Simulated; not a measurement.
# Nd2Ge2K2S8, a composed functional: a self-consistent calculation at fixed positions

Program: an electronic-structure code (development build), plane waves with its own PAW datasets. The cell is a known structure type with other elements put in, then strained and with its atoms displaced. It was generated, and needn't be a real material.

## Input

Lengths are in Å, energies in eV and positions fractional. Keys for the starting density, mixing and convergence are left out.

```yaml
crystal:
  lattice:
    - [6.511626, -0.030324, -0.001982]
    - [-0.030971, 6.523845, 0.07646]
    - [-2.633051, 0.106444, 8.226172]
  atoms:
    - { symbol: Nd, position: [0.275044, 0.968763, 0.964103] }
    - { symbol: Nd, position: [0.730249, 0.472995, 0.048437] }
    - { symbol: Ge, position: [0.717067, 0.002326, 0.81069] }
    - { symbol: Ge, position: [0.274542, 0.502149, 0.177304] }
    - { symbol: K, position: [0.231935, 0.977269, 0.439246] }
    - { symbol: K, position: [0.769453, 0.478944, 0.562318] }
    - { symbol: S, position: [0.474746, 0.243083, 0.778989] }
    - { symbol: S, position: [0.518748, 0.731957, 0.210094] }
    - { symbol: S, position: [0.487, 0.235075, 0.201016] }
    - { symbol: S, position: [0.526202, 0.729776, 0.789935] }
    - { symbol: S, position: [0.919723, 0.010064, 0.652148] }
    - { symbol: S, position: [0.075321, 0.493427, 0.345307] }
    - { symbol: S, position: [0.086395, 0.558143, 0.936378] }
    - { symbol: S, position: [0.924753, 0.060441, 0.068423] }
kpoints:
  mp_grid: { grid: [3, 3, 3], shift: [0.0, 0.0, 0.0] }
magnetization:
  spin_polarized: false
scf:
  occupations: { method: fermi_dirac }
  lower_state_search: standard
hamiltonian:
  pseudopotentials: { kind: paw }
  xc: { exchange: r2scan, correlation: pbe }
basis:
  ecutwfc: 500
```

## Result

- Free energy: -33640.1637 eV per cell, -2402.8688 eV per atom (its zero depends on the PAW datasets)
- Energy extrapolated to zero smearing: -33639.7576 eV per cell
- Valence electrons: 122
- k-points at the start of the run: 14
- Spin: not polarised

Electrons near each atom are the smooth valence density's integral over a sphere (radii in Å: Nd 1.40, Ge 1.40, K 1.40, S 1.32). The spheres may overlap, only waves up to 11 Å⁻¹ are summed, and the values aren't ionic charges.

| Atom | Electrons |
|---|---|
| Nd 1 | 11.45 |
| Nd 2 | 11.47 |
| Ge 3 | 13.54 |
| Ge 4 | 13.69 |
| K 5 | 7.81 |
| K 6 | 7.82 |
| S 7 | 5.47 |
| S 8 | 5.57 |
| S 9 | 5.51 |
| S 10 | 5.53 |
| S 11 | 5.42 |
| S 12 | 5.39 |
| S 13 | 5.57 |
| S 14 | 5.44 |

Long-wave Fourier components of the smooth valence density, as its integral over the cell times exp(-iG·r), in electrons:

| h k l | d, Å | Re | Im |
|---|---|---|---|
| 0 0 1 | 8.224 | 28.4 | -0.48 |
| 0 1 0 | 6.522 | -0.61 | -0.32 |
| 1 0 0 | 6.201 | -8.06 | -0.02 |
| 1 0 -1 | 5.890 | 15.4 | -0.39 |
| 0 1 1 | 5.169 | -1.98 | 26.2 |
| 0 1 -1 | 5.053 | 0.12 | -25.0 |
| 1 -1 0 | 4.498 | -5.34 | -0.83 |
| 1 1 0 | 4.490 | 4.43 | -1.86 |
| 1 -1 -1 | 4.412 | -2.77 | 5.45 |
| 1 0 1 | 4.354 | -29.0 | -2.09 |
| 1 1 -1 | 4.332 | 4.26 | 6.37 |
| 0 0 2 | 4.112 | -1.75 | -3.52 |
| 1 0 -2 | 4.041 | 9.77 | -2.68 |
| 1 1 1 | 3.640 | 0.31 | 3.07 |

This state isn't known to be the ground state.
